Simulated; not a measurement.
# NiMo3O7, PBE +U: a self-consistent calculation at fixed positions

Program: an electronic-structure code (development build), plane waves with its own PAW datasets. The cell is a known structure type with other elements put in, then strained and with its atoms displaced. It was generated, and needn't be a real material.

## Input

Lengths are in Å, energies in eV and positions fractional. Keys for the starting density, mixing and convergence are left out.

```yaml
crystal:
  lattice:
    - [-0.006969, 2.772215, 0.006492]
    - [5.053832, -1.391662, 3.051976]
    - [5.059926, 1.366347, -3.073659]
  atoms:
    - { symbol: Ni, position: [0.694637, 0.673607, 0.329626] }
    - { symbol: Mo, position: [0.706733, 0.202578, 0.791584] }
    - { symbol: Mo, position: [0.887099, 0.150105, 0.344027] }
    - { symbol: Mo, position: [0.914305, 0.681299, 0.847603] }
    - { symbol: O, position: [0.991868, 0.979028, 0.992308] }
    - { symbol: O, position: [0.579304, 0.916907, 0.673521] }
    - { symbol: O, position: [0.60347, 0.287937, 0.095887] }
    - { symbol: O, position: [0.240703, 0.865228, 0.434207] }
    - { symbol: O, position: [0.223955, 0.552591, 0.140193] }
    - { symbol: O, position: [0.37854, 0.276988, 0.489517] }
    - { symbol: O, position: [0.429777, 0.517661, 0.714421] }
kpoints:
  mp_grid: { grid: [7, 4, 4], shift: [0.0, 0.0, 0.0] }
magnetization:
  spin_polarized: true
scf:
  occupations: { method: fermi_dirac, width: 0.0148 }
hamiltonian:
  pseudopotentials: { kind: paw }
  xc: pbe
  hubbard: { projectors: atomic, sites: [{ species: Mo, l: d, u_eff: 2.74 }] }
basis:
  ecutwfc: 420
```

## Result

- Free energy: -24660.0088 eV per cell, -2241.8190 eV per atom (its zero depends on the PAW datasets)
- Energy extrapolated to zero smearing: -24660.0066 eV per cell
- Valence electrons: 102
- k-points at the start of the run: 58
- Spin: collinear
- Total spin moment of the cell: about -0.3 μB

Electrons near each atom are the smooth valence density's integral over a sphere (radii in Å: Ni 1.38, Mo 1.40, O 0.95). The spheres may overlap, only waves up to 11 Å⁻¹ are summed, and the values aren't ionic charges. The spin moments are the program's own, from other spheres that don't overlap.

| Atom | Electrons | Spin moment, μB |
|---|---|---|
| Ni 1 | 18.16 | 1.01 |
| Mo 2 | 13.65 | -0.38 |
| Mo 3 | 14.56 | -0.20 |
| Mo 4 | 13.91 | -0.26 |
| O 5 | 5.89 | 0.04 |
| O 6 | 6.17 | 0.01 |
| O 7 | 5.99 | 0.01 |
| O 8 | 5.86 | 0.06 |
| O 9 | 5.83 | 0.06 |
| O 10 | 5.95 | -0.01 |
| O 11 | 5.85 | 0.01 |

Long-wave Fourier components of the smooth valence density, as its integral over the cell times exp(-iG·r), in electrons:

| h k l | d, Å | Re | Im |
|---|---|---|---|
| 0 0 1 | 5.253 | -5.43 | -3.04 |
| 0 1 0 | 5.234 | -1.37 | 4.01 |
| 0 1 1 | 5.057 | -0.29 | 1.83 |
| 0 1 -1 | 3.066 | -6.78 | -5.34 |
| 0 1 2 | 2.959 | -1.18 | -1.89 |
| 0 2 1 | 2.949 | -1.88 | 3.96 |
| 1 -1 0 | 2.677 | 8.30 | -1.64 |
| 1 0 1 | 2.670 | 10.6 | -1.45 |
| 0 0 2 | 2.627 | -11.9 | 17.5 |
| 0 2 0 | 2.617 | -13.9 | -17.1 |
| 1 0 0 | 2.530 | -3.88 | 17.4 |
| 0 2 2 | 2.528 | 22.9 | -0.49 |
| 1 -1 1 | 2.522 | -2.64 | -15.5 |
| 1 -1 -1 | 2.269 | -7.74 | 6.34 |

This state isn't known to be the ground state.
